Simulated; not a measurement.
# K2F6NiNd, a composed functional: a self-consistent calculation at fixed positions

Program: an electronic-structure code (development build), plane waves with its own PAW datasets. The cell is a known structure type with other elements put in, at an estimated volume. It was generated, and needn't be a real material.

## Input

Lengths are in Å, energies in eV and positions fractional. Keys for the starting density, mixing and convergence are left out.

```yaml
crystal:
  lattice:
    - [0.0, 4.17237209, 4.17237209]
    - [4.17237209, 0.0, 4.17237209]
    - [4.17237209, 4.17237209, 0.0]
  atoms:
    - { symbol: K, position: [0.25, 0.25, 0.25] }
    - { symbol: K, position: [0.75, 0.75, 0.75] }
    - { symbol: F, position: [0.762, 0.238, 0.238] }
    - { symbol: F, position: [0.238, 0.762, 0.238] }
    - { symbol: F, position: [0.238, 0.762, 0.762] }
    - { symbol: F, position: [0.762, 0.238, 0.762] }
    - { symbol: F, position: [0.238, 0.238, 0.762] }
    - { symbol: F, position: [0.762, 0.762, 0.238] }
    - { symbol: Ni, position: [0.0, 0.0, 0.0] }
    - { symbol: Nd, position: [0.5, 0.5, 0.5] }
kpoints:
  mp_grid: { grid: [4, 4, 4], shift: [0.0, 0.0, 0.0] }
magnetization:
  spin_polarized: false
scf:
  occupations: { method: fermi_dirac }
  lower_state_search: "off"
hamiltonian:
  pseudopotentials: { kind: paw }
  xc: { exchange: { slater: 0.63, pbe: 0.37 }, correlation: pbe }
basis:
  ecutwfc: 420
```

## Result

- Free energy: -20713.6312 eV per cell, -2071.3631 eV per atom (its zero depends on the PAW datasets)
- Energy extrapolated to zero smearing: -20713.2840 eV per cell
- Valence electrons: 92
- k-points at the start of the run: 8
- Spin: not polarised

Electrons near each atom are the smooth valence density's integral over a sphere (radii in Å: K 1.40, F 0.96, Ni 1.38, Nd 1.40). The spheres may overlap, only waves up to 11 Å⁻¹ are summed, and the values aren't ionic charges.

| Atom | Electrons |
|---|---|
| K 1 | 7.79 |
| K 2 | 7.79 |
| F 3 | 6.71 |
| F 4 | 6.71 |
| F 5 | 6.71 |
| F 6 | 6.71 |
| F 7 | 6.71 |
| F 8 | 6.71 |
| Ni 9 | 18.12 |
| Nd 10 | 11.99 |

Long-wave Fourier components of the smooth valence density, as its integral over the cell times exp(-iG·r), in electrons:

| h k l | d, Å | Re | Im |
|---|---|---|---|
| 0 0 1 | 4.818 | 8.80 | 0.00 |
| 0 1 0 | 4.818 | 8.80 | 0.00 |
| 1 0 0 | 4.818 | 8.80 | 0.00 |
| 1 1 1 | 4.818 | 8.80 | 0.00 |
| 0 1 1 | 4.172 | 24.4 | 0.00 |
| 1 0 1 | 4.172 | 24.4 | 0.00 |
| 1 1 0 | 4.172 | 24.4 | 0.00 |
| 0 1 -1 | 2.950 | 19.3 | 0.00 |
| 1 0 -1 | 2.950 | 19.3 | 0.00 |
| 1 1 2 | 2.950 | 19.3 | 0.00 |
| 1 2 1 | 2.950 | 19.3 | 0.00 |
| 1 -1 0 | 2.950 | 19.3 | 0.00 |
| 2 1 1 | 2.950 | 19.3 | 0.00 |
| 0 1 2 | 2.516 | 6.50 | 0.00 |

This state isn't known to be the ground state.
